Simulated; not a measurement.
# Np2, r2SCAN +U with spin-orbit coupling: a self-consistent calculation at fixed positions

Program: an electronic-structure code (development build), plane waves with its own PAW datasets. The cell is a known structure type with other elements put in, at an estimated volume. It was generated, and needn't be a real material.

## Input

Lengths are in Å, energies in eV and positions fractional. Keys for the starting density, mixing and convergence are left out.

```yaml
crystal:
  lattice:
    - [3.234419, 0.0, 0.0]
    - [-1.61721, 2.80109, 0.0]
    - [0.0, 0.0, 5.067708]
  atoms:
    - { symbol: Np, position: [0.33333, 0.66667, 0.25] }
    - { symbol: Np, position: [0.66666, 0.33333, 0.75] }
kpoints:
  mp_grid: { grid: [6, 6, 4], shift: [0.0, 0.0, 0.0] }
magnetization:
  noncollinear: true
  spin_orbit: true
scf:
  occupations: { method: cold, width: 0.0229 }
hamiltonian:
  pseudopotentials: { kind: paw_fr }
  xc: r2scan
  hubbard:
    projectors: all-electron-ortho-atomic
    sites: [{ species: Np, l: f, u_eff: 1.37 }]
basis:
  ecutwfc: 500
```

## Result

- Free energy: -29081.5667 eV per cell, -14540.7833 eV per atom (its zero depends on the PAW datasets)
- Energy extrapolated to zero smearing: -29081.5667 eV per cell
- Valence electrons: 30
- k-points at the start of the run: 76 (the crystal's symmetry wasn't imposed)
- Spin: spinor wavefunctions, with every site's spin moment under 0.01 μB

Electrons near each atom are the smooth valence density's integral over a sphere (radii in Å: Np 1.40). The spheres may overlap, only waves up to 11 Å⁻¹ are summed, and the values aren't ionic charges.

| Atom | Electrons |
|---|---|
| Np 1 | 12.37 |
| Np 2 | 12.37 |

Eigenvalues of the Hubbard occupation matrices (spin and orbital together):

- Np 1 5f: 0.07 0.07 0.08 0.08 0.10 0.10 0.12 0.12 0.25 0.25 0.61 0.61 0.73 0.73
- Np 2 5f: 0.07 0.07 0.08 0.08 0.10 0.10 0.12 0.12 0.25 0.25 0.61 0.61 0.73 0.73

Long-wave Fourier components of the smooth valence density, as the integral over the cell of the density times exp(-iG·r), in electrons:

| h k l | d, Å | Re | Im |
|---|---|---|---|
| 0 1 0 | 2.801 | -5.81 | 0.02 |
| 1 -1 0 | 2.801 | -5.80 | 0.00 |
| 1 0 0 | 2.801 | -5.81 | 0.02 |
| 0 0 2 | 2.534 | -9.59 | 0.00 |
| 0 1 1 | 2.451 | 7.79 | -0.02 |
| 0 1 -1 | 2.451 | -7.79 | 0.02 |
| 1 -1 1 | 2.451 | 7.78 | 0.00 |
| 1 -1 -1 | 2.451 | -7.78 | 0.00 |
| 1 0 1 | 2.451 | -7.79 | 0.02 |
| 1 0 -1 | 2.451 | 7.79 | -0.02 |
| 0 1 2 | 1.879 | 2.31 | 0.05 |
| 0 1 -2 | 1.879 | 2.31 | 0.05 |
| 1 -1 2 | 1.879 | 2.25 | 0.00 |
| 1 -1 -2 | 1.879 | 2.25 | 0.00 |

A later search on this cell and these settings reached a lower state, so the state above isn't the ground state. An open f shell has many self-consistent states, and a run often ends in a higher one.
